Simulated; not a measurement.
# TiPbO3, LC-ωPBE: a self-consistent calculation at fixed positions

Program: an electronic-structure code (development build), plane waves with its own PAW datasets. The cell is strained, with displaced atoms. It was generated, and needn't be a real material.

## Input

Lengths are in Å, energies in eV and positions fractional. Keys for the starting density, mixing and convergence are left out.

```yaml
crystal:
  lattice:
    - [3.734617, 0.078984, -0.052565]
    - [0.078984, 3.986005, -0.025435]
    - [-0.055944, -0.027069, 4.258645]
  atoms:
    - { symbol: Ti, position: [0.99483, 0.002868, 0.034234], spin: 1.0 }
    - { symbol: Pb, position: [0.506005, 0.500878, 0.505808] }
    - { symbol: O, position: [0.999219, 0.005402, 0.607152] }
    - { symbol: O, position: [0.500326, 0.002903, 0.115937] }
    - { symbol: O, position: [0.994474, 0.497507, 0.108559] }
kpoints:
  mp_grid: { grid: [3, 3, 3], shift: [0, 0, 0] }
magnetization:
  spin_polarized: true
scf:
  occupations: { method: cold, width: 0.0268 }
hamiltonian:
  pseudopotentials: { kind: paw }
  xc: lc_wpbe
basis:
  ecutwfc: 420
```

## Result

The hybrid ran on the mesh above. Its free energy and density were then corrected to a 5×5×4 mesh, by adding the change that a PBE run showed between the two meshes.

- Free energy: -16104.3275 eV per cell, -3220.8655 eV per atom (its zero depends on the PAW datasets)
- Valence electrons: 44
- k-points at the start of the run: 14
- Spin: collinear, with every site's spin moment under 0.01 μB

Electrons near each atom are the smooth valence density's integral over a sphere (radii in Å: Ti 1.40, Pb 1.40, O 0.95). The spheres may overlap, only waves up to 11 Å⁻¹ are summed, and the values aren't ionic charges.

| Atom | Electrons |
|---|---|
| Ti 1 | 11.90 |
| Pb 2 | 11.77 |
| O 3 | 5.71 |
| O 4 | 5.81 |
| O 5 | 5.74 |

Long-wave Fourier components of the smooth valence density, as the integral over the cell of the density times exp(-iG·r), in electrons:

| h k l | d, Å | Re | Im |
|---|---|---|---|
| 0 0 1 | 4.257 | 2.78 | -5.02 |
| 0 1 0 | 3.983 | 4.28 | -0.46 |
| 1 0 0 | 3.731 | 4.27 | 0.81 |
| 0 1 -1 | 2.926 | 10.4 | -1.04 |
| 0 1 1 | 2.892 | 10.2 | 0.70 |
| 1 0 -1 | 2.844 | 10.2 | -1.12 |
| 1 1 0 | 2.780 | 9.15 | -0.46 |
| 1 0 1 | 2.769 | 10.2 | 1.22 |
| 1 -1 0 | 2.670 | 8.77 | 0.14 |
| 1 1 -1 | 2.358 | -8.65 | -5.90 |
| 1 1 1 | 2.298 | -8.29 | 6.35 |
| 1 -1 -1 | 2.273 | -8.09 | -5.73 |
| 1 -1 1 | 2.250 | -8.17 | 6.13 |
| 0 0 2 | 2.129 | 11.2 | -12.3 |

This state isn't known to be the ground state. A hybrid can settle in a wrong state on a partly filled d or f shell, so these values are doubtful.
